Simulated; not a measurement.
# P4Hf4, a composed functional: a self-consistent calculation at fixed positions

Program: an electronic-structure code (development build), plane waves with its own PAW datasets. The cell is a known structure type with other elements put in, at an estimated volume. It was generated, and needn't be a real material.

## Input

Lengths are in Å, energies in eV and positions fractional. Keys for the starting density, mixing and convergence are left out.

```yaml
crystal:
  lattice:
    - [5.972618, 0.0, 0.0]
    - [0.0, 3.83234, 0.0]
    - [0.0, 0.0, 6.644475]
  atoms:
    - { symbol: P, position: [0.2745, 0.25, 0.9184] }
    - { symbol: P, position: [0.2255, 0.75, 0.4184] }
    - { symbol: P, position: [0.7745, 0.25, 0.5816] }
    - { symbol: P, position: [0.7255, 0.75, 0.0816] }
    - { symbol: Hf, position: [0.9953, 0.25, 0.2229] }
    - { symbol: Hf, position: [0.5047, 0.75, 0.7229] }
    - { symbol: Hf, position: [0.4953, 0.25, 0.2771] }
    - { symbol: Hf, position: [0.0047, 0.75, 0.7771] }
kpoints:
  mp_grid: { grid: [3, 5, 3], shift: [0.0, 0.0, 0.5] }
magnetization:
  spin_polarized: false
scf:
  occupations: { method: gaussian, width: 0.0411 }
  lower_state_search: "off"
hamiltonian:
  pseudopotentials: { kind: paw }
  xc:
    exchange: { pbe: { weight: 1.0, kappa: 0.893, mu: 0.2748 } }
    correlation: lyp
basis:
  ecutwfc: 420
```

## Result

- Free energy: -66230.3517 eV per cell, -8278.7940 eV per atom (its zero depends on the PAW datasets)
- Energy extrapolated to zero smearing: -66230.3504 eV per cell
- Valence electrons: 124
- k-points at the start of the run: 12
- Spin: not polarised

Electrons near each atom are the smooth valence density's integral over a sphere (radii in Å: P 1.39, Hf 1.40). The spheres may overlap, only waves up to 11 Å⁻¹ are summed, and the values aren't ionic charges.

| Atom | Electrons |
|---|---|
| P 1 | 4.88 |
| P 2 | 4.88 |
| P 3 | 4.88 |
| P 4 | 4.88 |
| Hf 5 | 24.08 |
| Hf 6 | 24.08 |
| Hf 7 | 24.08 |
| Hf 8 | 24.08 |

Long-wave Fourier components of the smooth valence density, as the integral over the cell of the density times exp(-iG·r), in electrons:

| h k l | d, Å | Re | Im |
|---|---|---|---|
| 1 0 1 | 4.442 | 12.6 | 0.00 |
| 1 0 -1 | 4.442 | 12.6 | 0.00 |
| 0 0 2 | 3.322 | -65.2 | 0.00 |
| 0 1 1 | 3.320 | -68.7 | 0.00 |
| 0 1 -1 | 3.320 | 68.7 | 0.00 |
| 2 0 0 | 2.986 | 61.6 | 0.00 |
| 1 0 2 | 2.903 | 6.58 | 0.00 |
| 1 0 -2 | 2.903 | -6.58 | 0.00 |
| 1 1 1 | 2.902 | -5.67 | 0.00 |
| 1 1 -1 | 2.902 | -5.67 | 0.00 |
| 1 -1 1 | 2.902 | 5.67 | 0.00 |
| 1 -1 -1 | 2.902 | 5.67 | 0.00 |
| 2 0 1 | 2.724 | 2.91 | 0.00 |
| 2 0 -1 | 2.724 | -2.91 | 0.00 |

This state isn't known to be the ground state.
